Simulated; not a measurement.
# Zr2Ni, HSE06: a self-consistent calculation at fixed positions

Program: an electronic-structure code (development build), plane waves with its own PAW datasets. The cell is a known structure type with other elements put in, at an estimated volume. It was generated, and needn't be a real material.

## Input

Lengths are in Å, energies in eV and positions fractional. Keys for the starting density, mixing and convergence are left out.

```yaml
crystal:
  lattice:
    - [0.0, 3.222452, 0.0]
    - [3.222452, 0.0, 0.0]
    - [1.611226, 1.611226, -5.304101]
  atoms:
    - { symbol: Zr, position: [0.3446, 0.3446, 0.3108] }
    - { symbol: Zr, position: [0.6554, 0.6554, 0.6892] }
    - { symbol: Ni, position: [0.0, 0.0, 0.0] }
kpoints:
  mp_grid: { grid: [4, 4, 2], shift: [0, 0, 0] }
magnetization:
  spin_polarized: false
scf:
  occupations: { method: fermi_dirac }
hamiltonian:
  pseudopotentials: { kind: paw }
  xc: hse06
basis:
  ecutwfc: 420
```

## Result

The hybrid ran on the mesh above. Its free energy and density were then corrected to a 6×6×4 mesh, by adding the change that a PBE run showed between the two meshes.

- Free energy: -14210.4818 eV per cell, -4736.8273 eV per atom (its zero depends on the PAW datasets)
- Valence electrons: 42
- k-points at the start of the run: 14
- Spin: not polarised

Electrons near each atom are the smooth valence density's integral over a sphere (radii in Å: Zr 1.40, Ni 1.38). The spheres may overlap, only waves up to 11 Å⁻¹ are summed, and the values aren't ionic charges.

| Atom | Electrons |
|---|---|
| Zr 1 | 10.06 |
| Zr 2 | 10.06 |
| Ni 3 | 17.71 |

Long-wave Fourier components of the smooth valence density, as the integral over the cell of the density times exp(-iG·r), in electrons:

| h k l | d, Å | Re | Im |
|---|---|---|---|
| 0 0 1 | 5.304 | 9.36 | 0.00 |
| 0 1 0 | 3.083 | 7.12 | 0.00 |
| 0 1 1 | 3.083 | 7.12 | 0.00 |
| 1 0 0 | 3.083 | 7.12 | 0.00 |
| 1 0 1 | 3.083 | 7.12 | 0.00 |
| 0 0 2 | 2.652 | 5.67 | 0.00 |
| 0 1 2 | 2.382 | 20.3 | 0.00 |
| 0 1 -1 | 2.382 | 20.3 | 0.00 |
| 1 0 2 | 2.382 | 20.3 | 0.00 |
| 1 0 -1 | 2.382 | 20.3 | 0.00 |
| 1 1 1 | 2.279 | 19.5 | 0.00 |
| 1 -1 0 | 2.279 | 19.5 | 0.00 |
| 1 1 0 | 2.094 | 8.38 | 0.00 |
| 1 1 2 | 2.094 | 8.38 | 0.00 |

This state isn't known to be the ground state. Spin polarisation was switched off, and a magnetic state may lie much lower.
